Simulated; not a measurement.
# Co6Ta2, r2SCAN with spin-orbit coupling: a self-consistent calculation at fixed positions

Program: an electronic-structure code (development build), plane waves with its own PAW datasets. The cell is a known structure type with other elements put in, at an estimated volume. It was generated, and needn't be a real material.

## Input

Lengths are in Å, energies in eV and positions fractional. Keys for the starting density, mixing and convergence are left out.

```yaml
crystal:
  lattice:
    - [3.707129, 3.707129, 0.0]
    - [-3.707129, 3.707129, 0.0]
    - [1.853565, 1.853565, -3.811273]
  atoms:
    - { symbol: Co, position: [0.0, 0.75, 0.5], spin: 3, spin_axis: [0.70711, 0.70711, 0.0] }
    - { symbol: Co, position: [0.5, 0.25, 0.5], spin: 3, spin_axis: [0.70711, 0.70711, 0.0] }
    - { symbol: Co, position: [0.0, 0.25, 0.5], spin: 3, spin_axis: [0.70711, 0.70711, 0.0] }
    - { symbol: Co, position: [0.5, 0.75, 0.5], spin: 3, spin_axis: [0.70711, 0.70711, 0.0] }
    - { symbol: Ta, position: [0.0, 0.0, 0.0] }
    - { symbol: Ta, position: [0.5, 0.5, 0.0] }
    - { symbol: Co, position: [0.0, 0.5, 0.0], spin: 3, spin_axis: [0.70711, 0.70711, 0.0] }
    - { symbol: Co, position: [0.5, 0.0, 0.0], spin: 3, spin_axis: [0.70711, 0.70711, 0.0] }
kpoints:
  mp_grid: { grid: [4, 4, 5], shift: [0.5, 0.0, 0.0] }
magnetization:
  noncollinear: true
  spin_orbit: true
scf:
  occupations: { method: fermi_dirac }
hamiltonian:
  pseudopotentials: { kind: paw_fr }
  xc: r2scan
basis:
  ecutwfc: 500
```

## Result

- Free energy: -50621.8567 eV per cell, -6327.7321 eV per atom (its zero depends on the PAW datasets)
- Energy extrapolated to zero smearing: -50621.7298 eV per cell
- Valence electrons: 128
- k-points at the start of the run: 30
- Spin: spinor wavefunctions
- Total spin moment of the cell: about (4.6, 4.6, 0.0) μB

Electrons near each atom are the smooth valence density's integral over a sphere (radii in Å: Co 1.39, Ta 1.40). The spheres may overlap, only waves up to 11 Å⁻¹ are summed, and the values aren't ionic charges. The spin moments are the program's own, under a smooth weight round each atom that overlaps its neighbours', so an atom can show some of a neighbour's spin and they needn't add up to the total.

| Atom | Electrons | Spin moment (x, y, z), μB |
|---|---|---|
| Co 1 | 16.89 | 0.88, 0.88, 0.00 |
| Co 2 | 16.89 | 0.88, 0.88, 0.00 |
| Co 3 | 16.89 | 0.88, 0.88, 0.00 |
| Co 4 | 16.89 | 0.88, 0.88, 0.00 |
| Ta 5 | 11.33 | -0.25, -0.25, 0.00 |
| Ta 6 | 11.33 | -0.25, -0.25, 0.00 |
| Co 7 | 16.87 | 0.96, 0.96, 0.00 |
| Co 8 | 16.87 | 0.96, 0.96, 0.00 |

Long-wave Fourier components of the smooth valence density, as the integral over the cell of the density times exp(-iG·r), in electrons:

| h k l | d, Å | Re | Im |
|---|---|---|---|
| 0 0 1 | 3.811 | -11.4 | 0.00 |
| 1 1 0 | 3.334 | -11.8 | 0.00 |
| 1 1 1 | 3.334 | -11.8 | 0.00 |
| 1 -1 0 | 3.334 | -11.8 | 0.00 |
| 1 -1 1 | 3.334 | -11.8 | 0.00 |
| 0 2 0 | 2.621 | -12.4 | 0.00 |
| 2 0 1 | 2.621 | -12.4 | 0.00 |
| 2 0 0 | 2.160 | 68.8 | 0.00 |
| 0 2 1 | 2.160 | 68.8 | 0.00 |
| 0 2 -1 | 2.160 | 68.8 | 0.00 |
| 2 0 2 | 2.160 | 68.8 | 0.00 |
| 1 1 -1 | 2.096 | -12.3 | 0.00 |
| 1 -1 -1 | 2.096 | -12.3 | 0.00 |
| 1 1 2 | 2.096 | -12.3 | 0.00 |

This state isn't known to be the ground state.
